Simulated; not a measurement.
# PdPtF6, PBE: a self-consistent calculation at fixed positions

Program: an electronic-structure code (development build), plane waves with its own PAW datasets. The cell matches entry 1538920 of the Crystallography Open Database, at 0.984 times its volume per atom.

## Input

Lengths are in Å, energies in eV and positions fractional. Keys for the starting density, mixing and convergence are left out.

```yaml
crystal:
  lattice:
    - [5.010141, 0.0, 0.0]
    - [-2.50507, 4.338913, 0.0]
    - [0.0, -2.892606, 4.745612]
  atoms:
    - { symbol: Pd, position: [0.0, 0.0, 0.0] }
    - { symbol: Pt, position: [0.5, 0.0, 0.5] }
    - { symbol: F, position: [0.2743, 0.1651, 0.7361] }
    - { symbol: F, position: [0.571, 0.8453, 0.7361] }
    - { symbol: F, position: [0.8908, 0.4618, 0.7361] }
    - { symbol: F, position: [0.7257, 0.8349, 0.2639] }
    - { symbol: F, position: [0.429, 0.1547, 0.2639] }
    - { symbol: F, position: [0.1092, 0.5382, 0.2639] }
kpoints:
  mp_grid: { grid: [4, 5, 4], shift: [0.0, 0.5, 0.0] }
magnetization:
  spin_polarized: false
scf:
  occupations: { method: fermi_dirac, width: 0.0529 }
  lower_state_search: "off"
hamiltonian:
  pseudopotentials: { kind: paw }
  xc: pbe
basis:
  ecutwfc: 420
```

## Result

- Free energy: -24338.8846 eV per cell, -3042.3606 eV per atom (its zero depends on the PAW datasets)
- Energy extrapolated to zero smearing: -24338.8190 eV per cell
- Valence electrons: 78
- k-points at the start of the run: 42
- Spin: not polarised

Electrons near each atom are the smooth valence density's integral over a sphere (radii in Å: Pd 1.40, Pt 1.40, F 0.96). The spheres may overlap, only waves up to 11 Å⁻¹ are summed, and the values aren't ionic charges.

| Atom | Electrons |
|---|---|
| Pd 1 | 16.97 |
| Pt 2 | 17.87 |
| F 3 | 6.72 |
| F 4 | 6.72 |
| F 5 | 6.72 |
| F 6 | 6.72 |
| F 7 | 6.72 |
| F 8 | 6.72 |

Long-wave Fourier components of the smooth valence density, as its integral over the cell times exp(-iG·r), in electrons:

| h k l | d, Å | Re | Im |
|---|---|---|---|
| 0 0 1 | 4.746 | -2.74 | 0.00 |
| 0 1 -1 | 4.150 | -2.75 | 0.00 |
| 1 0 0 | 4.150 | -2.75 | 0.00 |
| 1 -1 0 | 4.150 | -2.75 | 0.00 |
| 0 1 0 | 3.705 | 26.7 | 0.00 |
| 1 0 -1 | 3.705 | 26.7 | 0.00 |
| 1 -1 1 | 3.705 | 26.7 | 0.00 |
| 0 1 -2 | 2.752 | 20.0 | 0.00 |
| 1 0 1 | 2.752 | 20.0 | 0.00 |
| 1 -1 -1 | 2.752 | 20.0 | 0.00 |
| 1 1 -1 | 2.505 | 4.60 | 0.00 |
| 1 -2 1 | 2.505 | 4.60 | 0.00 |
| 2 -1 0 | 2.505 | 4.60 | 0.00 |
| 0 1 1 | 2.381 | 3.53 | 0.00 |

This state isn't known to be the ground state.
